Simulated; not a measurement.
# S5Al2Ga2, PBE0: a self-consistent calculation at fixed positions

Program: an electronic-structure code (development build), plane waves with its own PAW datasets. The cell is a known structure type with other elements put in, at an estimated volume. It was generated, and needn't be a real material.

## Input

Lengths are in Å, energies in eV and positions fractional. Keys for the starting density, mixing and convergence are left out.

```yaml
crystal:
  lattice:
    - [3.778211, 0.0, 0.0]
    - [-1.889106, 3.272029, 0.0]
    - [-1.889106, 1.090676, 15.13574]
  atoms:
    - { symbol: S, position: [0.607, 0.393, 0.821] }
    - { symbol: S, position: [0.469, 0.531, 0.407] }
    - { symbol: S, position: [0.744, 0.256, 0.232] }
    - { symbol: S, position: [0.005, 0.995, 0.015] }
    - { symbol: S, position: [0.868, 0.132, 0.604] }
    - { symbol: Al, position: [0.106, 0.894, 0.318] }
    - { symbol: Al, position: [0.921, 0.079, 0.763] }
    - { symbol: Ga, position: [0.691, 0.309, 0.073] }
    - { symbol: Ga, position: [0.521, 0.479, 0.563] }
kpoints:
  mp_grid: { grid: [3, 3, 1], shift: [0, 0, 0] }
magnetization:
  spin_polarized: false
scf:
  occupations: { method: fermi_dirac }
hamiltonian:
  pseudopotentials: { kind: paw }
  xc: pbe0
basis:
  ecutwfc: 420
```

## Result

The hybrid ran on the mesh above. Its free energy and density were then corrected to a 6×6×2 mesh, by adding the change that a PBE run showed between the two meshes.

- Free energy: -13161.9433 eV per cell, -1462.4381 eV per atom (its zero depends on the PAW datasets)
- Valence electrons: 62
- k-points at the start of the run: 4
- Spin: not polarised

Electrons near each atom are the smooth valence density's integral over a sphere (radii in Å: S 1.32, Al 1.40, Ga 1.40). The spheres may overlap, only waves up to 11 Å⁻¹ are summed, and the values aren't ionic charges.

| Atom | Electrons |
|---|---|
| S 1 | 5.41 |
| S 2 | 5.37 |
| S 3 | 5.37 |
| S 4 | 5.36 |
| S 5 | 5.57 |
| Al 6 | 1.91 |
| Al 7 | 2.16 |
| Ga 8 | 12.10 |
| Ga 9 | 12.40 |

Long-wave Fourier components of the smooth valence density, as its integral over the cell times exp(-iG·r), in electrons:

| h k l | d, Å | Re | Im |
|---|---|---|---|
| 0 0 1 | 15.136 | -1.77 | -1.25 |
| 0 0 2 | 7.568 | 12.3 | -14.3 |
| 0 0 3 | 5.045 | 0.09 | 0.08 |
| 0 0 4 | 3.784 | -1.84 | -23.4 |
| 0 1 0 | 3.264 | -12.2 | -16.4 |
| 1 0 0 | 3.264 | -12.2 | 16.4 |
| 1 -1 -1 | 3.264 | -12.2 | -16.4 |
| 0 1 1 | 3.239 | 5.84 | -8.15 |
| 1 0 -1 | 3.239 | 5.84 | 8.15 |
| 1 -1 0 | 3.239 | 5.84 | -8.14 |
| 1 -1 -2 | 3.144 | 10.5 | -5.06 |
| 0 1 -1 | 3.144 | 10.5 | -5.06 |
| 1 0 1 | 3.144 | 10.5 | 5.06 |
| 0 1 2 | 3.078 | -14.9 | 0.52 |

This state isn't known to be the ground state.
